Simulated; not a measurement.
# B, r2SCAN: a self-consistent calculation at fixed positions

Program: an electronic-structure code (development build), plane waves with its own PAW datasets. The system is an isolated atom, molecule or cluster in a periodic box.

## Input

Lengths are in Å, energies in eV and positions fractional. Keys for the starting density, mixing and convergence are left out.

```yaml
crystal:
  lattice:
    - [8.93271, 0.0, 0.0]
    - [0.0, 8.93271, 0.0]
    - [0.0, 0.0, 8.93271]
  atoms:
    - { symbol: B, position: [0.5, 0.5, 0.5], spin: 1.0 }
kpoints:
  mp_grid: { grid: [1, 1, 1], shift: [0.0, 0.0, 0.0] }
magnetization:
  spin_polarized: true
scf:
  occupations: { method: fermi_dirac }
hamiltonian:
  pseudopotentials: { kind: paw }
  xc: r2scan
basis:
  ecutwfc: 500
```

## Result

- Free energy: -150.3629 eV per cell, -150.3629 eV per atom (its zero depends on the PAW datasets)
- Energy extrapolated to zero smearing: -150.3617 eV per cell
- Valence electrons: 3
- k-points at the start of the run: 1 (the crystal's symmetry wasn't imposed)
- Spin: collinear
- Total spin moment of the cell: about 1.0 μB

Electrons near each atom are the smooth valence density's integral over a sphere (radii in Å: B 1.15). The spheres may overlap, only waves up to 11 Å⁻¹ are summed, and the values aren't ionic charges. The spin moments are the program's own, from other spheres that don't overlap.

| Atom | Electrons | Spin moment, μB |
|---|---|---|
| B 1 | 1.89 | 1.00 |

Long-wave Fourier components of the smooth valence density, as its integral over the cell times exp(-iG·r), in electrons:

| h k l | d, Å | Re | Im |
|---|---|---|---|
| 0 0 1 | 8.933 | -2.67 | 0.00 |
| 0 1 0 | 8.933 | -2.67 | 0.00 |
| 1 0 0 | 8.933 | -2.67 | 0.00 |
| 0 1 1 | 6.316 | 2.47 | 0.00 |
| 0 1 -1 | 6.316 | 2.30 | 0.00 |
| 1 0 1 | 6.316 | 2.47 | 0.00 |
| 1 0 -1 | 6.316 | 2.30 | 0.00 |
| 1 1 0 | 6.316 | 2.30 | 0.00 |
| 1 -1 0 | 6.316 | 2.47 | 0.00 |
| 1 1 1 | 5.157 | -2.21 | 0.00 |
| 1 1 -1 | 5.157 | -1.91 | 0.00 |
| 1 -1 1 | 5.157 | -2.21 | 0.00 |
| 1 -1 -1 | 5.157 | -2.21 | 0.00 |
| 0 0 2 | 4.466 | 1.91 | 0.00 |

This state isn't known to be the ground state.
